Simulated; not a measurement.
# ZrTi3B2, a composed functional: a self-consistent calculation at fixed positions

Program: an electronic-structure code (development build), plane waves with its own PAW datasets. The cell is a known structure type with other elements put in, at an estimated volume. It was generated, and needn't be a real material.

## Input

Lengths are in Å, energies in eV and positions fractional. Keys for the starting density, mixing and convergence are left out.

```yaml
crystal:
  lattice:
    - [2.57923451, 4.46736442, 0.0]
    - [-2.57923451, 4.46736442, 0.0]
    - [0.0, 0.0, 3.22788903]
  atoms:
    - { symbol: Zr, position: [0.0, 0.0, 0.0] }
    - { symbol: Ti, position: [0.5, 0.5, 0.5], spin: 1.0 }
    - { symbol: Ti, position: [0.5, 0.0, 0.5], spin: 1.0 }
    - { symbol: Ti, position: [0.0, 0.5, 0.5], spin: 1.0 }
    - { symbol: B, position: [0.3333, 0.3334, 0.0] }
    - { symbol: B, position: [0.6666, 0.6667, 0.0] }
kpoints:
  mp_grid: { grid: [2, 2, 3], shift: [0, 0, 0] }
magnetization:
  spin_polarized: true
scf:
  occupations: { method: gaussian, width: 0.0405 }
hamiltonian:
  pseudopotentials: { kind: paw }
  xc:
    exchange: hjs_pbesol
    correlation: pbesol
    exx: { coeff: 0.212, omega: 0.225 }
basis:
  ecutwfc: 420
```

## Result

The hybrid ran on the mesh above. Its free energy and density were then corrected to a 4×4×6 mesh, by adding the change that a PBEsol run showed between the two meshes.

- Free energy: -11891.1407 eV per cell, -1981.8568 eV per atom (its zero depends on the PAW datasets)
- Valence electrons: 54
- k-points at the start of the run: 6
- Spin: collinear
- Total spin moment of the cell: about 0.0 μB

Electrons near each atom are the smooth valence density's integral over a sphere (radii in Å: Zr 1.40, Ti 1.40, B 1.15). The spheres may overlap, only waves up to 11 Å⁻¹ are summed, and the values aren't ionic charges. The spin moments are the program's own, from other spheres that don't overlap.

| Atom | Electrons | Spin moment, μB |
|---|---|---|
| Zr 1 | 10.03 | 0.01 |
| Ti 2 | 11.61 | 0.00 |
| Ti 3 | 11.61 | 0.00 |
| Ti 4 | 11.61 | 0.00 |
| B 5 | 3.18 | 0.03 |
| B 6 | 3.18 | 0.03 |

Long-wave Fourier components of the smooth valence density, as its integral over the cell times exp(-iG·r), in electrons:

| h k l | d, Å | Re | Im |
|---|---|---|---|
| 0 1 0 | 4.467 | -3.12 | 0.00 |
| 1 0 0 | 4.467 | -3.12 | 0.00 |
| 1 1 0 | 4.467 | -3.12 | 0.00 |
| 0 0 1 | 3.228 | -13.8 | 0.00 |
| 0 1 1 | 2.616 | 10.2 | 0.00 |
| 0 1 -1 | 2.616 | 10.2 | 0.00 |
| 1 0 1 | 2.616 | 10.2 | 0.00 |
| 1 0 -1 | 2.616 | 10.2 | 0.00 |
| 1 1 1 | 2.616 | 10.2 | 0.00 |
| 1 1 -1 | 2.616 | 10.2 | 0.00 |
| 1 -1 0 | 2.579 | 0.90 | 0.00 |
| 1 2 0 | 2.579 | 0.90 | 0.00 |
| 2 1 0 | 2.579 | 0.90 | 0.00 |
| 0 2 0 | 2.234 | 19.4 | 0.00 |

This state isn't known to be the ground state.
